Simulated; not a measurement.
# Ca2Au2Bi2, PBE: a self-consistent calculation at fixed positions

Program: an electronic-structure code (development build), plane waves with its own PAW datasets. The cell is strained, with displaced atoms. It was generated, and needn't be a real material.

## Input

Lengths are in Å, energies in eV and positions fractional. Keys for the starting density, mixing and convergence are left out.

```yaml
crystal:
  lattice:
    - [-3.429017, 0.006418, 3.44194]
    - [3.416822, 0.011127, 3.429745]
    - [0.004709, 6.812654, 0.017544]
  atoms:
    - { symbol: Ca, position: [0.970909, 0.984227, 0.015531] }
    - { symbol: Ca, position: [0.495108, 0.52005, 0.495671] }
    - { symbol: Au, position: [0.960056, 0.489187, 0.254429] }
    - { symbol: Au, position: [0.505204, 0.024117, 0.755145] }
    - { symbol: Bi, position: [0.984904, 0.986267, 0.504073] }
    - { symbol: Bi, position: [0.501137, 0.471449, 0.023864] }
kpoints:
  mp_grid: { grid: [4, 4, 3], shift: [0.0, 0.5, 0.0] }
magnetization:
  spin_polarized: false
scf:
  occupations: { method: fermi_dirac }
  lower_state_search: "off"
hamiltonian:
  pseudopotentials: { kind: paw }
  xc: pbe
basis:
  ecutwfc: 420
```

## Result

- Free energy: -54729.4621 eV per cell, -9121.5770 eV per atom (its zero depends on the PAW datasets)
- Energy extrapolated to zero smearing: -54729.4524 eV per cell
- Valence electrons: 88
- k-points at the start of the run: 24
- Spin: not polarised

Electrons near each atom are the smooth valence density's integral over a sphere (radii in Å: Ca 1.40, Au 1.40, Bi 1.40). The spheres may overlap, only waves up to 11 Å⁻¹ are summed, and the values aren't ionic charges.

| Atom | Electrons |
|---|---|
| Ca 1 | 8.51 |
| Ca 2 | 8.52 |
| Au 3 | 17.98 |
| Au 4 | 17.90 |
| Bi 5 | 12.91 |
| Bi 6 | 12.94 |

Long-wave Fourier components of the smooth valence density, as the integral over the cell of the density times exp(-iG·r), in electrons:

| h k l | d, Å | Re | Im |
|---|---|---|---|
| 0 0 1 | 6.813 | -0.10 | -2.68 |
| 1 0 0 | 4.859 | -0.67 | 6.74 |
| 0 1 0 | 4.841 | 0.03 | -2.77 |
| 1 0 1 | 3.961 | -4.27 | -26.3 |
| 0 1 1 | 3.955 | -4.58 | 26.7 |
| 1 0 -1 | 3.951 | -10.6 | 27.2 |
| 0 1 -1 | 3.938 | -6.48 | -32.4 |
| 1 1 0 | 3.436 | 4.73 | 2.62 |
| 1 -1 0 | 3.423 | 4.43 | -4.03 |
| 0 0 2 | 3.406 | 3.84 | -2.41 |
| 1 1 1 | 3.074 | -5.99 | 0.13 |
| 1 1 -1 | 3.061 | 5.24 | 4.29 |
| 1 -1 -1 | 3.060 | 0.68 | -0.09 |
| 1 -1 1 | 3.057 | -1.20 | -3.72 |

This state isn't known to be the ground state.
